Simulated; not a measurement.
# Sn4S4Ni6, r2SCAN: a self-consistent calculation at fixed positions

Program: an electronic-structure code (development build), plane waves with its own PAW datasets. The cell is a slab in vacuum. It was generated, and needn't be a real material.

## Input

Lengths are in Å, energies in eV and positions fractional. Keys for the starting density, mixing and convergence are left out.

```yaml
crystal:
  lattice:
    - [5.46278, 0.0, 0.0]
    - [2.828473, -4.787993, 0.0]
    - [0.0, 0.0, 24.62078777]
  atoms:
    - { symbol: Sn, position: [0.516561, 0.673558, 0.37218839] }
    - { symbol: Sn, position: [0.979314, 0.933849, 0.57114943] }
    - { symbol: S, position: [0.185595, 0.252139, 0.34523672] }
    - { symbol: S, position: [0.563717, 0.544579, 0.50450155] }
    - { symbol: S, position: [0.039921, 0.961717, 0.44423433] }
    - { symbol: S, position: [0.396662, 0.2987, 0.61903538] }
    - { symbol: Sn, position: [0.252051, 0.36523, 0.46191446] }
    - { symbol: Sn, position: [0.682381, 0.572981, 0.64837022] }
    - { symbol: Ni, position: [0.791855, 0.774052, 0.47356844] }
    - { symbol: Ni, position: [0.15503, 0.093564, 0.65476328] }
    - { symbol: Ni, position: [0.624332, 0.111511, 0.38456309] }
    - { symbol: Ni, position: [0.001063, 0.472173, 0.56382192] }
    - { symbol: Ni, position: [0.171838, 0.622768, 0.38190272] }
    - { symbol: Ni, position: [0.51504, 0.883938, 0.55867698] }
kpoints:
  mp_grid: { grid: [4, 4, 1], shift: [0.5, 0.0, 0.0] }
magnetization:
  spin_polarized: false
scf:
  occupations: { method: cold, width: 0.0238 }
  lower_state_search: "off"
hamiltonian:
  pseudopotentials: { kind: paw }
  xc: r2scan
efield:
  axis: 3
  dipole_correction: true
basis:
  ecutwfc: 500
```

## Result

- Free energy: -62847.0680 eV per cell, -4489.0763 eV per atom (its zero depends on the PAW datasets)
- Energy extrapolated to zero smearing: -62847.0676 eV per cell
- Valence electrons: 188
- k-points at the start of the run: 8
- Spin: not polarised

Electrons near each atom are the smooth valence density's integral over a sphere (radii in Å: Sn 1.40, S 1.32, Ni 1.38). The spheres may overlap, only waves up to 11 Å⁻¹ are summed, and the values aren't ionic charges.

| Atom | Electrons |
|---|---|
| Sn 1 | 12.43 |
| Sn 2 | 12.18 |
| S 3 | 5.31 |
| S 4 | 5.41 |
| S 5 | 5.43 |
| S 6 | 5.32 |
| Sn 7 | 12.38 |
| Sn 8 | 12.19 |
| Ni 9 | 17.91 |
| Ni 10 | 17.42 |
| Ni 11 | 17.53 |
| Ni 12 | 17.73 |
| Ni 13 | 18.43 |
| Ni 14 | 17.75 |

Long-wave Fourier components of the smooth valence density, as its integral over the cell times exp(-iG·r), in electrons:

| h k l | d, Å | Re | Im |
|---|---|---|---|
| 0 0 1 | 24.621 | -151 | 2.42 |
| 0 0 2 | 12.310 | 63.6 | -0.89 |
| 0 0 3 | 8.207 | 17.6 | -2.08 |
| 0 0 4 | 6.155 | -51.0 | -0.71 |
| 0 0 5 | 4.924 | 35.5 | 12.4 |
| 0 1 0 | 4.788 | -0.87 | 20.0 |
| 1 1 0 | 4.786 | -33.1 | 1.21 |
| 1 0 0 | 4.703 | 3.20 | -3.68 |
| 0 1 1 | 4.700 | 7.94 | -12.9 |
| 0 1 -1 | 4.700 | -5.15 | -28.4 |
| 1 1 1 | 4.698 | 67.6 | -13.8 |
| 1 1 -1 | 4.698 | -4.81 | -0.69 |
| 1 0 1 | 4.620 | -5.26 | 12.0 |
| 1 0 -1 | 4.620 | -2.50 | -14.1 |

This state isn't known to be the ground state.
